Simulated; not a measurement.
# CoCl2, PBE: a self-consistent calculation at fixed positions

Program: an electronic-structure code (development build), plane waves with its own PAW datasets. The cell is a known structure type with other elements put in, at an estimated volume. It was generated, and needn't be a real material.

## Input

Lengths are in Å, energies in eV and positions fractional. Keys for the starting density, mixing and convergence are left out.

```yaml
crystal:
  lattice:
    - [3.608959, 0.0, 0.0]
    - [-1.80448, 3.125455, 0.0]
    - [0.0, 0.0, 5.951218]
  atoms:
    - { symbol: Co, position: [0.0, 0.0, 0.0] }
    - { symbol: Cl, position: [0.6667, 0.3333, 0.2381] }
    - { symbol: Cl, position: [0.3333, 0.6667, 0.7619] }
kpoints:
  mp_grid: { grid: [6, 6, 3], shift: [0.0, 0.0, 0.0] }
magnetization:
  spin_polarized: false
scf:
  occupations: { method: gaussian, width: 0.0702 }
  lower_state_search: "off"
hamiltonian:
  pseudopotentials: { kind: paw }
  xc: pbe
basis:
  ecutwfc: 420
```

## Result

- Free energy: -7285.7508 eV per cell, -2428.5836 eV per atom (its zero depends on the PAW datasets)
- Energy extrapolated to zero smearing: -7285.7379 eV per cell
- Valence electrons: 31
- k-points at the start of the run: 34
- Spin: not polarised

Electrons near each atom are the smooth valence density's integral over a sphere (radii in Å: Co 1.39, Cl 1.28). The spheres may overlap, only waves up to 11 Å⁻¹ are summed, and the values aren't ionic charges.

| Atom | Electrons |
|---|---|
| Co 1 | 16.12 |
| Cl 2 | 6.14 |
| Cl 3 | 6.14 |

Long-wave Fourier components of the smooth valence density, as its integral over the cell times exp(-iG·r), in electrons:

| h k l | d, Å | Re | Im |
|---|---|---|---|
| 0 0 1 | 5.951 | 16.3 | 0.00 |
| 0 1 0 | 3.126 | 9.09 | 0.00 |
| 1 0 0 | 3.126 | 9.09 | 0.00 |
| 1 -1 0 | 3.126 | 9.09 | 0.00 |
| 0 0 2 | 2.976 | 5.74 | 0.00 |
| 0 1 1 | 2.767 | 6.47 | 0.00 |
| 0 1 -1 | 2.767 | 17.0 | 0.00 |
| 1 0 1 | 2.767 | 17.0 | 0.00 |
| 1 0 -1 | 2.767 | 6.47 | 0.00 |
| 1 -1 1 | 2.767 | 6.48 | 0.00 |
| 1 -1 -1 | 2.767 | 17.0 | 0.00 |
| 1 0 2 | 2.155 | 12.4 | 0.00 |
| 1 0 -2 | 2.155 | 11.4 | 0.00 |
| 0 1 2 | 2.155 | 11.4 | 0.00 |

This state isn't known to be the ground state.
